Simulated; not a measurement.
# La4Co4O6Se4, PBE +U: a self-consistent calculation at fixed positions

Program: an electronic-structure code (development build), plane waves with its own PAW datasets. The cell matches entry 4103720 of the Crystallography Open Database, at 1.021 times its volume per atom.

## Input

Lengths are in Å, energies in eV and positions fractional. Keys for the starting density, mixing and convergence are left out.

```yaml
crystal:
  lattice:
    - [-2.04455143, 2.04455143, 9.25585251]
    - [4.08910286, -4.08910286, 18.51170502]
    - [2.04455143, 2.04455143, -9.25585251]
  atoms:
    - { symbol: La, position: [0.68344, 0.34172, 0.0] }
    - { symbol: La, position: [0.68344, 0.84172, 0.0] }
    - { symbol: La, position: [0.31656, 0.15828, 0.0] }
    - { symbol: La, position: [0.31656, 0.65828, 0.0] }
    - { symbol: Co, position: [0.0, 0.25, 0.5], spin: 3.0 }
    - { symbol: Co, position: [0.0, 0.75, 0.5], spin: 3.0 }
    - { symbol: Co, position: [0.5, 0.0, 0.5], spin: 3.0 }
    - { symbol: Co, position: [0.5, 0.5, 0.5], spin: -3.0 }
    - { symbol: O, position: [0.25, 0.375, 0.5] }
    - { symbol: O, position: [0.25, 0.875, 0.5] }
    - { symbol: O, position: [0.75, 0.125, 0.5] }
    - { symbol: O, position: [0.75, 0.625, 0.5] }
    - { symbol: O, position: [0.5, 0.25, 0.0] }
    - { symbol: O, position: [0.5, 0.75, 0.0] }
    - { symbol: Se, position: [0.09516, 0.04758, 0.0] }
    - { symbol: Se, position: [0.09516, 0.54758, 0.0] }
    - { symbol: Se, position: [0.90484, 0.45242, 0.0] }
    - { symbol: Se, position: [0.90484, 0.95242, 0.0] }
kpoints:
  mp_grid: { grid: [5, 3, 6], shift: [0.5, 0.5, 0.0] }
magnetization:
  spin_polarized: true
scf:
  occupations: { method: fermi_dirac, width: 0.013 }
hamiltonian:
  pseudopotentials: { kind: paw }
  xc: pbe
  hubbard:
    projectors: all-electron-ortho-atomic
    sites: [{ species: Co, l: d, u_eff: 6.37 }]
basis:
  ecutwfc: 420
```

## Result

- Free energy: -70798.2110 eV per cell, -3933.2339 eV per atom (its zero depends on the PAW datasets)
- Energy extrapolated to zero smearing: -70798.2110 eV per cell
- Valence electrons: 212
- k-points at the start of the run: 46
- Spin: collinear

Electrons near each atom are the smooth valence density's integral over a sphere (radii in Å: La 1.40, Co 1.39, O 0.95, Se 1.40). The spheres may overlap, only waves up to 11 Å⁻¹ are summed, and the values aren't ionic charges. The spin moments are the program's own, from other spheres that don't overlap.

| Atom | Electrons | Spin moment, μB |
|---|---|---|
| La 1 | 8.25 | 0.01 |
| La 2 | 8.25 | 0.01 |
| La 3 | 8.25 | 0.01 |
| La 4 | 8.25 | 0.01 |
| Co 5 | 16.23 | 2.53 |
| Co 6 | 16.23 | 2.53 |
| Co 7 | 16.23 | 2.52 |
| Co 8 | 16.24 | -2.51 |
| O 9 | 5.70 | 0.00 |
| O 10 | 5.70 | 0.01 |
| O 11 | 5.70 | 0.01 |
| O 12 | 5.70 | 0.00 |
| O 13 | 5.70 | 0.07 |
| O 14 | 5.70 | 0.07 |
| Se 15 | 15.16 | 0.08 |
| Se 16 | 15.16 | 0.01 |
| Se 17 | 15.16 | 0.01 |
| Se 18 | 15.16 | 0.08 |

Long-wave Fourier components of the smooth valence density, as its integral over the cell times exp(-iG·r), in electrons:

| h k l | d, Å | Re | Im |
|---|---|---|---|
| 1 2 -1 | 9.256 | 49.9 | 0.00 |
| 2 4 -2 | 4.628 | 48.8 | 0.00 |
| 0 2 0 | 3.993 | 22.3 | 0.00 |
| 0 2 -1 | 3.993 | 22.3 | 0.00 |
| 1 0 0 | 3.993 | 22.3 | 0.00 |
| 1 0 -1 | 3.993 | 22.3 | 0.00 |
| 1 4 -2 | 3.409 | -1.47 | 0.00 |
| 1 4 -1 | 3.409 | -1.45 | 0.00 |
| 2 2 -2 | 3.409 | -1.45 | 0.00 |
| 2 2 -1 | 3.409 | -1.47 | 0.00 |
| 3 6 -3 | 3.085 | 14.5 | 0.00 |
| 0 0 1 | 2.891 | 0.05 | 0.00 |
| 1 -2 0 | 2.891 | 0.05 | 0.00 |
| 0 4 -1 | 2.760 | -16.0 | 0.00 |

This state isn't known to be the ground state.
